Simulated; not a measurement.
# Y2Se2F6Ga3Lu, a composed functional: a self-consistent calculation at fixed positions

Program: an electronic-structure code (development build), plane waves with its own PAW datasets. The cell is a stack of two films. It was generated, and needn't be a real material.

## Input

Lengths are in Å, energies in eV and positions fractional. Keys for the starting density, mixing and convergence are left out.

```yaml
crystal:
  lattice:
    - [4.908778, 0.018379, -0.01349]
    - [0.016427, 4.383198, -0.005456]
    - [-0.032635, -0.014768, 11.975989]
  atoms:
    - { symbol: "Y", position: [0.962641, 0.057357, 0.448318] }
    - { symbol: "Y", position: [0.485169, 0.545754, 0.189595] }
    - { symbol: Se, position: [0.991712, 0.992416, 0.094208] }
    - { symbol: Se, position: [0.464017, 0.612991, 0.538251] }
    - { symbol: F, position: [0.959442, 0.645578, 0.06286] }
    - { symbol: F, position: [0.488942, 0.964879, 0.550475] }
    - { symbol: F, position: [0.182719, 0.041082, 0.2149] }
    - { symbol: F, position: [0.711839, 0.545966, 0.421968] }
    - { symbol: F, position: [0.260397, 0.538816, 0.418229] }
    - { symbol: F, position: [0.716836, 0.038943, 0.206905] }
    - { symbol: Ga, position: [0.103558, 0.428845, 0.756993] }
    - { symbol: Ga, position: [0.616478, 0.952647, 0.752873] }
    - { symbol: Ga, position: [0.611773, 0.445287, 0.897595] }
    - { symbol: Lu, position: [0.081707, 0.939303, 0.890353] }
kpoints:
  mp_grid: { grid: [4, 4, 2], shift: [0.5, 0.5, 0.5] }
magnetization:
  spin_polarized: false
scf:
  occupations: { method: fermi_dirac }
  lower_state_search: "off"
hamiltonian:
  pseudopotentials: { kind: paw }
  xc: { exchange: rpbe, correlation: none }
basis:
  ecutwfc: 420
```

## Result

- Free energy: -49132.7429 eV per cell, -3509.4816 eV per atom (its zero depends on the PAW datasets)
- Energy extrapolated to zero smearing: -49132.5936 eV per cell
- Valence electrons: 160
- k-points at the start of the run: 16
- Spin: not polarised

Electrons near each atom are the smooth valence density's integral over a sphere (radii in Å: Y 1.40, Se 1.40, F 0.96, Ga 1.40, Lu 1.40). The spheres may overlap, only waves up to 11 Å⁻¹ are summed, and the values aren't ionic charges.

| Atom | Electrons |
|---|---|
| Y 1 | 8.72 |
| Y 2 | 8.72 |
| Se 3 | 17.25 |
| Se 4 | 17.08 |
| F 5 | 6.96 |
| F 6 | 6.98 |
| F 7 | 6.82 |
| F 8 | 6.78 |
| F 9 | 6.80 |
| F 10 | 6.77 |
| Ga 11 | 11.93 |
| Ga 12 | 11.88 |
| Ga 13 | 11.86 |
| Lu 14 | 23.08 |

Long-wave Fourier components of the smooth valence density, as its integral over the cell times exp(-iG·r), in electrons:

| h k l | d, Å | Re | Im |
|---|---|---|---|
| 0 0 1 | 11.976 | 12.6 | 10.1 |
| 0 0 2 | 5.988 | 8.10 | 10.3 |
| 1 0 0 | 4.909 | 9.98 | -2.38 |
| 1 0 -1 | 4.551 | 30.9 | 4.69 |
| 1 0 1 | 4.533 | 37.8 | -1.81 |
| 0 1 0 | 4.383 | 14.6 | 17.3 |
| 0 1 -1 | 4.119 | 23.5 | -0.78 |
| 0 1 1 | 4.113 | 19.9 | -3.53 |
| 0 0 3 | 3.992 | -46.5 | -4.04 |
| 1 0 -2 | 3.806 | -1.48 | -10.0 |
| 1 0 2 | 3.786 | 4.49 | 9.07 |
| 0 1 -2 | 3.541 | -11.6 | 21.2 |
| 0 1 2 | 3.533 | -5.13 | 7.00 |
| 1 1 0 | 3.282 | 34.4 | -4.12 |

This state isn't known to be the ground state.
